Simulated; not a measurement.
# Tl8Tb4, PBE: a self-consistent calculation at fixed positions

Program: an electronic-structure code (development build), plane waves with its own PAW datasets. The cell is a known structure type with other elements put in, then strained and with its atoms displaced. It was generated, and needn't be a real material.

## Input

Lengths are in Å, energies in eV and positions fractional. Keys for the starting density, mixing and convergence are left out.

```yaml
crystal:
  lattice:
    - [-6.023333, -0.00317, -0.024142]
    - [3.052469, -0.063316, 9.944179]
    - [3.014502, 5.355942, -0.022283]
  atoms:
    - { symbol: Tl, position: [0.033476, 0.090518, 0.258241] }
    - { symbol: Tl, position: [0.224468, 0.407362, 0.255473] }
    - { symbol: Tl, position: [0.918526, 0.898733, 0.749803] }
    - { symbol: Tl, position: [0.774862, 0.577567, 0.769876] }
    - { symbol: Tl, position: [0.44382, 0.251333, 0.91576] }
    - { symbol: Tl, position: [0.816033, 0.252331, 0.585913] }
    - { symbol: Tl, position: [0.539802, 0.762913, 0.096551] }
    - { symbol: Tl, position: [0.206833, 0.761234, 0.411124] }
    - { symbol: Tb, position: [0.509273, 0.005052, 0.248554] }
    - { symbol: Tb, position: [0.76495, 0.505066, 0.274302] }
    - { symbol: Tb, position: [0.522544, 0.019213, 0.750889] }
    - { symbol: Tb, position: [0.261755, 0.5133, 0.748796] }
kpoints:
  mp_grid: { grid: [4, 2, 4], shift: [0.0, 0.5, 0.5] }
magnetization:
  spin_polarized: false
scf:
  occupations: { method: fermi_dirac }
  lower_state_search: "off"
hamiltonian:
  pseudopotentials: { kind: paw }
  xc: pbe
basis:
  ecutwfc: 420
```

## Result

- Free energy: -131307.8683 eV per cell, -10942.3224 eV per atom (its zero depends on the PAW datasets)
- Energy extrapolated to zero smearing: -131306.3750 eV per cell
- Valence electrons: 180
- k-points at the start of the run: 16
- Spin: not polarised

Electrons near each atom are the smooth valence density's integral over a sphere (radii in Å: Tl 1.40, Tb 1.40). The spheres may overlap, only waves up to 11 Å⁻¹ are summed, and the values aren't ionic charges.

| Atom | Electrons |
|---|---|
| Tl 1 | 11.36 |
| Tl 2 | 11.33 |
| Tl 3 | 11.32 |
| Tl 4 | 11.38 |
| Tl 5 | 11.38 |
| Tl 6 | 11.42 |
| Tl 7 | 11.38 |
| Tl 8 | 11.39 |
| Tb 9 | 17.11 |
| Tb 10 | 17.07 |
| Tb 11 | 17.08 |
| Tb 12 | 17.08 |

Long-wave Fourier components of the smooth valence density, as its integral over the cell times exp(-iG·r), in electrons:

| h k l | d, Å | Re | Im |
|---|---|---|---|
| 0 1 0 | 9.931 | 0.62 | -1.04 |
| 0 0 1 | 5.354 | -2.14 | -0.73 |
| 1 -1 0 | 5.090 | -18.8 | 3.83 |
| 1 -1 -1 | 5.079 | 20.9 | -1.56 |
| 1 0 -1 | 5.077 | -18.6 | 0.95 |
| 1 0 0 | 5.056 | -21.1 | 4.47 |
| 0 2 0 | 4.966 | 37.8 | -3.31 |
| 0 1 -1 | 4.739 | 1.24 | 2.59 |
| 0 1 1 | 4.688 | 1.78 | -1.36 |
| 1 -2 0 | 4.139 | -18.5 | 3.33 |
| 1 -2 -1 | 4.116 | -19.1 | -1.62 |
| 1 1 -1 | 4.113 | 17.0 | 1.19 |
| 1 1 0 | 4.086 | -17.7 | 4.24 |
| 0 2 -1 | 3.664 | -5.35 | -1.11 |

This state isn't known to be the ground state.
